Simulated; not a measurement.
# Sn8Co2Yb2, a composed functional: a self-consistent calculation at fixed positions

Program: an electronic-structure code (development build), plane waves with its own PAW datasets. The cell is a known structure type with other elements put in, then strained and with its atoms displaced. It was generated, and needn't be a real material.

## Input

Lengths are in Å, energies in eV and positions fractional. Keys for the starting density, mixing and convergence are left out.

```yaml
crystal:
  lattice:
    - [-0.271212, 6.771466, -0.021534]
    - [6.557495, -0.271212, 0.224855]
    - [2.953619, 3.268277, -5.640887]
  atoms:
    - { symbol: Sn, position: [0.776312, 0.521693, 0.222352] }
    - { symbol: Sn, position: [0.55428, 0.048717, 0.252532] }
    - { symbol: Sn, position: [0.047244, 0.194983, 0.276126] }
    - { symbol: Sn, position: [0.225108, 0.711971, 0.256657] }
    - { symbol: Sn, position: [0.844825, 0.311837, 0.682623] }
    - { symbol: Sn, position: [0.916235, 0.783404, 0.756504] }
    - { symbol: Sn, position: [0.436084, 0.97089, 0.7407] }
    - { symbol: Sn, position: [0.318506, 0.481664, 0.724756] }
    - { symbol: Co, position: [0.241721, 0.231398, 0.529513] }
    - { symbol: Co, position: [0.768619, 0.732821, 0.512988] }
    - { symbol: Yb, position: [0.97421, 0.016367, 0.97273] }
    - { symbol: Yb, position: [0.504272, 0.50057, 0.027802] }
kpoints:
  mp_grid: { grid: [3, 3, 3], shift: [0.5, 0.5, 0.5] }
magnetization:
  spin_polarized: false
scf:
  occupations: { method: cold, width: 0.1726 }
  lower_state_search: "off"
hamiltonian:
  pseudopotentials: { kind: paw }
  xc: { exchange: { b88: 0.85, pbe: 0.15 }, correlation: lda }
basis:
  ecutwfc: 420
```

## Result

- Free energy: -86914.8559 eV per cell, -7242.9047 eV per atom (its zero depends on the PAW datasets)
- Energy extrapolated to zero smearing: -86915.0231 eV per cell
- Valence electrons: 194
- k-points at the start of the run: 14
- Spin: not polarised

Electrons near each atom are the smooth valence density's integral over a sphere (radii in Å: Sn 1.40, Co 1.39, Yb 1.40). The spheres may overlap, only waves up to 11 Å⁻¹ are summed, and the values aren't ionic charges.

| Atom | Electrons |
|---|---|
| Sn 1 | 12.44 |
| Sn 2 | 12.39 |
| Sn 3 | 12.40 |
| Sn 4 | 12.39 |
| Sn 5 | 12.43 |
| Sn 6 | 12.62 |
| Sn 7 | 12.34 |
| Sn 8 | 12.33 |
| Co 9 | 16.78 |
| Co 10 | 16.64 |
| Yb 11 | 22.57 |
| Yb 12 | 22.52 |

Long-wave Fourier components of the smooth valence density, as its integral over the cell times exp(-iG·r), in electrons:

| h k l | d, Å | Re | Im |
|---|---|---|---|
| 0 1 0 | 5.845 | -1.33 | -2.26 |
| 1 0 1 | 5.825 | -3.33 | 9.41 |
| 1 0 0 | 5.814 | 7.36 | 4.80 |
| 0 0 1 | 5.733 | 3.52 | 3.20 |
| 0 1 1 | 5.518 | -1.69 | 9.32 |
| 1 -1 0 | 4.897 | 45.7 | 0.77 |
| 1 1 1 | 4.516 | 48.7 | -0.85 |
| 1 -1 1 | 3.823 | 10.2 | 14.1 |
| 1 -1 -1 | 3.632 | 13.6 | -7.47 |
| 1 1 0 | 3.627 | 5.19 | -5.93 |
| 1 1 2 | 3.473 | 6.91 | 3.95 |
| 0 1 -1 | 3.399 | 1.39 | -1.11 |
| 2 0 1 | 3.377 | 19.4 | 0.56 |
| 1 0 2 | 3.329 | 3.49 | 18.0 |

This state isn't known to be the ground state.
